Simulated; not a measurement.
# SnTiPt, a composed functional: a self-consistent calculation at fixed positions

Program: an electronic-structure code (development build), plane waves with its own PAW datasets. The cell is strained, with displaced atoms. It was generated, and needn't be a real material.

## Input

Lengths are in Å, energies in eV and positions fractional. Keys for the starting density, mixing and convergence are left out.

```yaml
crystal:
  lattice:
    - [-0.043206, 3.08449, 2.964911]
    - [2.984999, -0.002606, 2.924311]
    - [3.017969, 3.07686, -0.035576]
  atoms:
    - { symbol: Sn, position: [0.481154, 0.507725, 0.527948] }
    - { symbol: Ti, position: [0.980934, 0.962052, 0.027718], spin: 1.0 }
    - { symbol: Pt, position: [0.227725, 0.265295, 0.247483] }
kpoints:
  mp_grid: { grid: [3, 3, 3], shift: [0, 0, 0] }
magnetization:
  spin_polarized: true
scf:
  occupations: { method: fermi_dirac }
hamiltonian:
  pseudopotentials: { kind: paw }
  xc:
    exchange: pbe
    correlation: pbe
    exx: { coeff: 0.304, omega: 0.145 }
basis:
  ecutwfc: 420
```

## Result

The hybrid ran on the mesh above. Its free energy and density were then corrected to a 5×5×5 mesh, by adding the change that a PBE run showed between the two meshes.

- Free energy: -21056.4665 eV per cell, -7018.8222 eV per atom (its zero depends on the PAW datasets)
- Valence electrons: 44
- k-points at the start of the run: 14
- Spin: collinear, with every site's spin moment under 0.01 μB

Electrons near each atom are the smooth valence density's integral over a sphere (radii in Å: Sn 1.40, Ti 1.40, Pt 1.40). The spheres may overlap, only waves up to 11 Å⁻¹ are summed, and the values aren't ionic charges.

| Atom | Electrons |
|---|---|
| Sn 1 | 12.64 |
| Ti 2 | 10.97 |
| Pt 3 | 17.52 |

Long-wave Fourier components of the smooth valence density, as the integral over the cell of the density times exp(-iG·r), in electrons:

| h k l | d, Å | Re | Im |
|---|---|---|---|
| 1 0 0 | 3.525 | 0.57 | -12.4 |
| 0 0 1 | 3.513 | -0.92 | -12.2 |
| 0 1 0 | 3.460 | -2.58 | -9.84 |
| 1 1 1 | 3.457 | -1.96 | 14.7 |
| 1 0 1 | 3.082 | 4.66 | -2.62 |
| 0 1 1 | 3.022 | 4.30 | -0.47 |
| 1 1 0 | 2.962 | 3.96 | 2.60 |
| 1 -1 0 | 2.162 | 17.8 | 2.03 |
| 1 1 2 | 2.154 | 17.9 | -1.00 |
| 1 0 -1 | 2.143 | 17.4 | 4.03 |
| 2 1 1 | 2.137 | 17.5 | 3.02 |
| 0 1 -1 | 2.134 | 17.3 | 1.98 |
| 1 2 1 | 2.089 | 16.7 | 0.94 |
| 2 0 1 | 1.855 | -2.01 | 5.11 |

This state isn't known to be the ground state.
